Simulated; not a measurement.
# Bi2Cd2Sb2Se4, r2SCAN: a self-consistent calculation at fixed positions

Program: an electronic-structure code (development build), plane waves with its own PAW datasets. The cell is a known structure type with other elements put in, then strained and with its atoms displaced. It was generated, and needn't be a real material.

## Input

Lengths are in Å, energies in eV and positions fractional. Keys for the starting density, mixing and convergence are left out.

```yaml
crystal:
  lattice:
    - [-0.004003, 4.083096, 0.041776]
    - [6.726157, -2.048022, -0.016105]
    - [0.178406, -0.099957, -9.732972]
  atoms:
    - { symbol: Bi, position: [0.25843, 0.55933, 0.309001] }
    - { symbol: Bi, position: [0.713809, 0.429225, 0.691541] }
    - { symbol: Cd, position: [0.987061, 0.009869, 0.50145] }
    - { symbol: Cd, position: [0.992505, 0.998953, 0.001375] }
    - { symbol: Sb, position: [0.638895, 0.288416, 0.073888] }
    - { symbol: Sb, position: [0.35495, 0.710192, 0.922062] }
    - { symbol: Se, position: [0.929603, 0.839023, 0.259224] }
    - { symbol: Se, position: [0.07055, 0.152174, 0.745575] }
    - { symbol: Se, position: [0.366455, 0.708816, 0.557809] }
    - { symbol: Se, position: [0.638721, 0.284784, 0.44374] }
kpoints:
  mp_grid: { grid: [5, 3, 2], shift: [0.5, 0.0, 0.5] }
magnetization:
  spin_polarized: false
scf:
  occupations: { method: cold, width: 0.0168 }
  lower_state_search: "off"
hamiltonian:
  pseudopotentials: { kind: paw }
  xc: r2scan
basis:
  ecutwfc: 500
```

## Result

- Free energy: -76270.1599 eV per cell, -7627.0160 eV per atom (its zero depends on the PAW datasets)
- Energy extrapolated to zero smearing: -76270.1599 eV per cell
- Valence electrons: 164
- k-points at the start of the run: 15
- Spin: not polarised

Electrons near each atom are the smooth valence density's integral over a sphere (radii in Å: Bi 1.40, Cd 1.40, Sb 1.40, Se 1.40). The spheres may overlap, only waves up to 11 Å⁻¹ are summed, and the values aren't ionic charges.

| Atom | Electrons |
|---|---|
| Bi 1 | 12.73 |
| Bi 2 | 12.73 |
| Cd 3 | 18.72 |
| Cd 4 | 18.79 |
| Sb 5 | 12.93 |
| Sb 6 | 12.91 |
| Se 7 | 15.08 |
| Se 8 | 15.11 |
| Se 9 | 15.08 |
| Se 10 | 15.13 |

Long-wave Fourier components of the smooth valence density, as its integral over the cell times exp(-iG·r), in electrons:

| h k l | d, Å | Re | Im |
|---|---|---|---|
| 0 0 1 | 9.732 | -15.0 | 0.50 |
| 0 1 0 | 6.723 | 15.7 | -1.56 |
| 0 1 1 | 5.577 | 19.7 | 1.71 |
| 0 1 -1 | 5.487 | -3.44 | 0.46 |
| 0 0 2 | 4.866 | 24.2 | 0.41 |
| 0 1 2 | 3.975 | 15.3 | -1.59 |
| 0 1 -2 | 3.909 | 31.0 | -1.17 |
| 1 -1 0 | 3.908 | 19.9 | 2.30 |
| 1 0 0 | 3.905 | 21.1 | 1.76 |
| 1 -1 -1 | 3.658 | 13.5 | -3.14 |
| 1 0 -1 | 3.642 | -3.25 | 0.70 |
| 1 0 1 | 3.606 | 10.6 | -2.59 |
| 1 -1 1 | 3.596 | -6.78 | -0.80 |
| 0 2 0 | 3.362 | -6.10 | -2.21 |

This state isn't known to be the ground state.
